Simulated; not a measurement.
# C3Cl6, PBE0: a self-consistent calculation at fixed positions

Program: an electronic-structure code (development build), plane waves with its own PAW datasets. The system is an isolated atom, molecule or cluster in a periodic box.

## Input

Lengths are in Å, energies in eV and positions fractional. Keys for the starting density, mixing and convergence are left out.

```yaml
crystal:
  lattice:
    - [14.009096, 0.0, 0.0]
    - [0.0, 13.364069, 0.0]
    - [0.0, 0.0, 14.649754]
  atoms:
    - { symbol: C, position: [0.520516699, 0.494651053, 0.400455651] }
    - { symbol: C, position: [0.522057982, 0.554709656, 0.497910771] }
    - { symbol: C, position: [0.465870792, 0.561787843, 0.559192908] }
    - { symbol: Cl, position: [0.614136584, 0.505873359, 0.337970563] }
    - { symbol: Cl, position: [0.49503128, 0.370484892, 0.425937335] }
    - { symbol: Cl, position: [0.420186203, 0.557375761, 0.342702555] }
    - { symbol: Cl, position: [0.646573496, 0.60769706, 0.517119221] }
    - { symbol: Cl, position: [0.353426504, 0.491878495, 0.551508816] }
    - { symbol: Cl, position: [0.492418342, 0.629515108, 0.662029437] }
kpoints:
  mp_grid: { grid: [1, 1, 1], shift: [0, 0, 0] }
magnetization:
  spin_polarized: true
scf:
  occupations: { method: fermi_dirac, width: 0.0214 }
hamiltonian:
  pseudopotentials: { kind: paw }
  xc: pbe0
total_charge: -1
basis:
  ecutwfc: 420
```

## Result

- Free energy: -7234.7131 eV per cell, -803.8570 eV per atom (its zero depends on the PAW datasets)
- Valence electrons: 55
- k-points at the start of the run: 1
- Spin: collinear
- Total spin moment of the cell: about 1.0 μB

Electrons near each atom are the smooth valence density's integral over a sphere (radii in Å: C 1.06, Cl 1.28). The spheres may overlap, only waves up to 11 Å⁻¹ are summed, and the values aren't ionic charges. The spin moments are the program's own, from other spheres that don't overlap.

| Atom | Electrons | Spin moment, μB |
|---|---|---|
| C 1 | 4.39 | 0.01 |
| C 2 | 4.65 | 0.09 |
| C 3 | 4.63 | 0.04 |
| Cl 4 | 6.60 | 0.01 |
| Cl 5 | 6.42 | 0.01 |
| Cl 6 | 6.31 | 0.00 |
| Cl 7 | 6.31 | 0.15 |
| Cl 8 | 6.31 | 0.06 |
| Cl 9 | 6.32 | 0.03 |

Long-wave Fourier components of the smooth valence density, as its integral over the cell times exp(-iG·r), in electrons:

| h k l | d, Å | Re | Im |
|---|---|---|---|
| 0 0 1 | 14.650 | -41.5 | -6.62 |
| 1 0 0 | 14.009 | -44.8 | 0.94 |
| 0 1 0 | 13.364 | -46.1 | 9.46 |
| 1 0 1 | 10.125 | 36.2 | 4.83 |
| 1 0 -1 | 10.125 | 30.4 | -6.25 |
| 0 1 1 | 9.873 | 29.7 | 1.00 |
| 0 1 -1 | 9.873 | 39.8 | -13.3 |
| 1 1 0 | 9.670 | 34.7 | -7.23 |
| 1 -1 0 | 9.670 | 39.7 | 7.08 |
| 1 1 1 | 8.070 | -22.8 | -2.99 |
| 1 1 -1 | 8.070 | -26.9 | 10.8 |
| 1 -1 1 | 8.070 | -38.7 | -9.61 |
| 1 -1 -1 | 8.070 | -22.7 | 0.75 |
| 0 0 2 | 7.325 | 14.3 | 6.46 |

This state isn't known to be the ground state.
